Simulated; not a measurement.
# Au2Cl6Mo2, PBEsol: a self-consistent calculation at fixed positions

Program: an electronic-structure code (development build), plane waves with its own PAW datasets. The cell is a known structure type with other elements put in, at an estimated volume. It was generated, and needn't be a real material.

## Input

Lengths are in Å, energies in eV and positions fractional. Keys for the starting density, mixing and convergence are left out.

```yaml
crystal:
  lattice:
    - [0.0, 6.83389, 0.0]
    - [6.83389, 0.0, 0.0]
    - [3.416945, 3.416945, -4.969255]
  atoms:
    - { symbol: Au, position: [0.5, 0.5, 0.0] }
    - { symbol: Cl, position: [0.225, 0.225, 0.55] }
    - { symbol: Cl, position: [0.775, 0.775, 0.45] }
    - { symbol: Mo, position: [0.75, 0.25, 0.5] }
    - { symbol: Mo, position: [0.25, 0.75, 0.5] }
    - { symbol: Cl, position: [0.273, 0.273, 0.0] }
    - { symbol: Cl, position: [0.273, 0.727, 0.0] }
    - { symbol: Cl, position: [0.727, 0.727, 0.0] }
    - { symbol: Cl, position: [0.727, 0.273, 0.0] }
    - { symbol: Au, position: [0.0, 0.0, 0.0] }
kpoints:
  mp_grid: { grid: [3, 3, 4], shift: [0.5, 0.5, 0.5] }
magnetization:
  spin_polarized: false
scf:
  occupations: { method: fermi_dirac, width: 0.0317 }
  lower_state_search: "off"
hamiltonian:
  pseudopotentials: { kind: paw }
  xc: pbesol
basis:
  ecutwfc: 420
```

## Result

- Free energy: -42160.6850 eV per cell, -4216.0685 eV per atom (its zero depends on the PAW datasets)
- Energy extrapolated to zero smearing: -42160.6100 eV per cell
- Valence electrons: 108
- k-points at the start of the run: 12
- Spin: not polarised

Electrons near each atom are the smooth valence density's integral over a sphere (radii in Å: Au 1.40, Cl 1.28, Mo 1.40). The spheres may overlap, only waves up to 11 Å⁻¹ are summed, and the values aren't ionic charges.

| Atom | Electrons |
|---|---|
| Au 1 | 18.50 |
| Cl 2 | 6.27 |
| Cl 3 | 6.27 |
| Mo 4 | 12.02 |
| Mo 5 | 12.02 |
| Cl 6 | 6.33 |
| Cl 7 | 6.32 |
| Cl 8 | 6.33 |
| Cl 9 | 6.32 |
| Au 10 | 18.08 |

Long-wave Fourier components of the smooth valence density, as its integral over the cell times exp(-iG·r), in electrons:

| h k l | d, Å | Re | Im |
|---|---|---|---|
| 0 1 0 | 5.631 | -1.43 | 0.00 |
| 0 1 1 | 5.631 | -1.43 | 0.00 |
| 1 0 0 | 5.631 | -1.43 | 0.00 |
| 1 0 1 | 5.631 | -1.43 | 0.00 |
| 0 0 1 | 4.969 | 20.8 | 0.00 |
| 1 1 1 | 4.832 | 20.6 | 0.00 |
| 1 -1 0 | 4.832 | 20.6 | 0.00 |
| 1 1 0 | 3.464 | 35.9 | 0.00 |
| 1 1 2 | 3.464 | 35.9 | 0.00 |
| 1 -1 1 | 3.464 | 35.9 | 0.00 |
| 1 -1 -1 | 3.464 | 35.9 | 0.00 |
| 0 2 1 | 3.417 | 35.5 | 0.00 |
| 2 0 1 | 3.417 | 35.5 | 0.00 |
| 0 1 2 | 2.981 | -4.97 | 0.00 |

This state isn't known to be the ground state.
